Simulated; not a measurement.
# Pb2Tl4Zr2S8, a composed functional: a self-consistent calculation at fixed positions

Program: an electronic-structure code (development build), plane waves with its own PAW datasets. The cell is strained, with displaced atoms. It was generated, and needn't be a real material.

## Input

Lengths are in Å, energies in eV and positions fractional. Keys for the starting density, mixing and convergence are left out.

```yaml
crystal:
  lattice:
    - [0.154058, 8.312974, -0.052198]
    - [7.959408, -4.011553, -0.13722]
    - [2.431496, 0.081962, -6.213521]
  atoms:
    - { symbol: Pb, position: [0.627777, 0.00553, 0.756777] }
    - { symbol: Pb, position: [0.377032, 0.000395, 0.246808] }
    - { symbol: Tl, position: [0.621054, 0.497083, 0.767171] }
    - { symbol: Tl, position: [0.122024, 0.499021, 0.736933] }
    - { symbol: Tl, position: [0.373456, 0.499591, 0.230213] }
    - { symbol: Tl, position: [0.879968, 0.498506, 0.259243] }
    - { symbol: Zr, position: [0.117366, 0.992374, 0.756874] }
    - { symbol: Zr, position: [0.883428, 0.005716, 0.243416] }
    - { symbol: S, position: [0.200287, 0.193764, 0.999802] }
    - { symbol: S, position: [0.010613, 0.811536, 0.499917] }
    - { symbol: S, position: [0.787757, 0.796985, 0.005079] }
    - { symbol: S, position: [0.99144, 0.190295, 0.491946] }
    - { symbol: S, position: [0.448592, 0.211066, 0.535969] }
    - { symbol: S, position: [0.227382, 0.791979, 0.960283] }
    - { symbol: S, position: [0.548331, 0.78414, 0.458988] }
    - { symbol: S, position: [0.769952, 0.219224, 0.029969] }
kpoints:
  mp_grid: { grid: [3, 3, 3], shift: [0.0, 0.5, 0.5] }
magnetization:
  spin_polarized: false
scf:
  occupations: { method: fermi_dirac }
  lower_state_search: "off"
hamiltonian:
  pseudopotentials: { kind: paw }
  xc: { exchange: r2scan, correlation: pbesol }
basis:
  ecutwfc: 500
```

## Result

- Free energy: -85452.8047 eV per cell, -5340.8003 eV per atom (its zero depends on the PAW datasets)
- Energy extrapolated to zero smearing: -85452.8046 eV per cell
- Valence electrons: 152
- k-points at the start of the run: 14
- Spin: not polarised

Electrons near each atom are the smooth valence density's integral over a sphere (radii in Å: Pb 1.40, Tl 1.40, Zr 1.40, S 1.32). The spheres may overlap, only waves up to 11 Å⁻¹ are summed, and the values aren't ionic charges.

| Atom | Electrons |
|---|---|
| Pb 1 | 11.83 |
| Pb 2 | 11.83 |
| Tl 3 | 11.15 |
| Tl 4 | 11.16 |
| Tl 5 | 11.15 |
| Tl 6 | 11.16 |
| Zr 7 | 9.88 |
| Zr 8 | 9.85 |
| S 9 | 5.42 |
| S 10 | 5.41 |
| S 11 | 5.39 |
| S 12 | 5.41 |
| S 13 | 5.34 |
| S 14 | 5.42 |
| S 15 | 5.32 |
| S 16 | 5.37 |

Long-wave Fourier components of the smooth valence density, as its integral over the cell times exp(-iG·r), in electrons:

| h k l | d, Å | Re | Im |
|---|---|---|---|
| 0 1 0 | 7.422 | 11.6 | -0.71 |
| 1 0 0 | 7.343 | 3.03 | -0.20 |
| 1 -1 0 | 7.161 | 1.57 | -0.20 |
| 0 0 1 | 6.162 | 2.54 | -0.27 |
| 0 1 1 | 6.004 | -0.15 | -0.07 |
| 1 0 1 | 5.267 | -0.23 | 0.29 |
| 1 -1 -1 | 5.135 | -1.04 | 0.18 |
| 1 0 -1 | 4.315 | 1.20 | 0.67 |
| 1 -1 1 | 4.313 | 0.55 | -0.39 |
| 1 1 0 | 4.307 | -0.78 | 0.01 |
| 1 1 1 | 4.277 | -1.12 | 0.78 |
| 1 -2 0 | 4.197 | -2.63 | -1.35 |
| 2 -1 0 | 4.154 | -3.02 | -0.16 |
| 1 -2 -1 | 4.137 | -2.06 | 0.88 |

This state isn't known to be the ground state.
